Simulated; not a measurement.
# PtTi2Se4, PBE: a self-consistent calculation at fixed positions

Program: an electronic-structure code (development build), plane waves with its own PAW datasets. The cell is a known structure type with other elements put in, then strained and with its atoms displaced. It was generated, and needn't be a real material.

## Input

Lengths are in Å, energies in eV and positions fractional. Keys for the starting density, mixing and convergence are left out.

```yaml
crystal:
  lattice:
    - [-0.006138, 3.577994, 0.003644]
    - [6.20388, -0.010631, -0.02298]
    - [-3.071079, 1.78796, -6.208725]
  atoms:
    - { symbol: Pt, position: [0.984765, 0.994354, 0.99578] }
    - { symbol: Ti, position: [0.247206, 0.740829, 0.487893] }
    - { symbol: Ti, position: [0.726285, 0.247542, 0.510334] }
    - { symbol: Se, position: [0.343607, 0.975398, 0.267706] }
    - { symbol: Se, position: [0.608387, 0.046374, 0.760278] }
    - { symbol: Se, position: [0.867651, 0.444083, 0.243091] }
    - { symbol: Se, position: [0.157931, 0.54255, 0.745068] }
kpoints:
  mp_grid: { grid: [5, 3, 3], shift: [0.0, 0.0, 0.5] }
magnetization:
  spin_polarized: false
scf:
  occupations: { method: fermi_dirac }
  lower_state_search: "off"
hamiltonian:
  pseudopotentials: { kind: paw }
  xc: pbe
basis:
  ecutwfc: 420
```

## Result

- Free energy: -39404.4124 eV per cell, -5629.2018 eV per atom (its zero depends on the PAW datasets)
- Energy extrapolated to zero smearing: -39404.3560 eV per cell
- Valence electrons: 106
- k-points at the start of the run: 23
- Spin: not polarised

Electrons near each atom are the smooth valence density's integral over a sphere (radii in Å: Pt 1.40, Ti 1.40, Se 1.40). The spheres may overlap, only waves up to 11 Å⁻¹ are summed, and the values aren't ionic charges.

| Atom | Electrons |
|---|---|
| Pt 1 | 17.08 |
| Ti 2 | 10.92 |
| Ti 3 | 11.04 |
| Se 4 | 15.26 |
| Se 5 | 15.23 |
| Se 6 | 15.14 |
| Se 7 | 15.18 |

Long-wave Fourier components of the smooth valence density, as its integral over the cell times exp(-iG·r), in electrons:

| h k l | d, Å | Re | Im |
|---|---|---|---|
| 0 0 1 | 6.222 | -5.43 | 0.37 |
| 0 1 0 | 5.572 | 15.4 | -2.48 |
| 0 1 -1 | 5.532 | 15.8 | 0.02 |
| 0 1 1 | 3.463 | 10.9 | -0.47 |
| 1 0 0 | 3.441 | 9.68 | -2.47 |
| 1 0 1 | 3.437 | 13.6 | -0.41 |
| 0 1 -2 | 3.434 | 14.0 | -3.35 |
| 0 0 2 | 3.111 | -18.1 | 3.00 |
| 1 -1 1 | 3.104 | 1.17 | 1.23 |
| 0 2 -1 | 3.102 | 3.19 | 1.40 |
| 1 1 0 | 3.095 | 7.29 | 2.62 |
| 0 2 0 | 2.786 | 31.8 | -1.41 |
| 1 -1 0 | 2.785 | -36.9 | -1.63 |
| 1 1 1 | 2.774 | -40.6 | -0.01 |

This state isn't known to be the ground state.
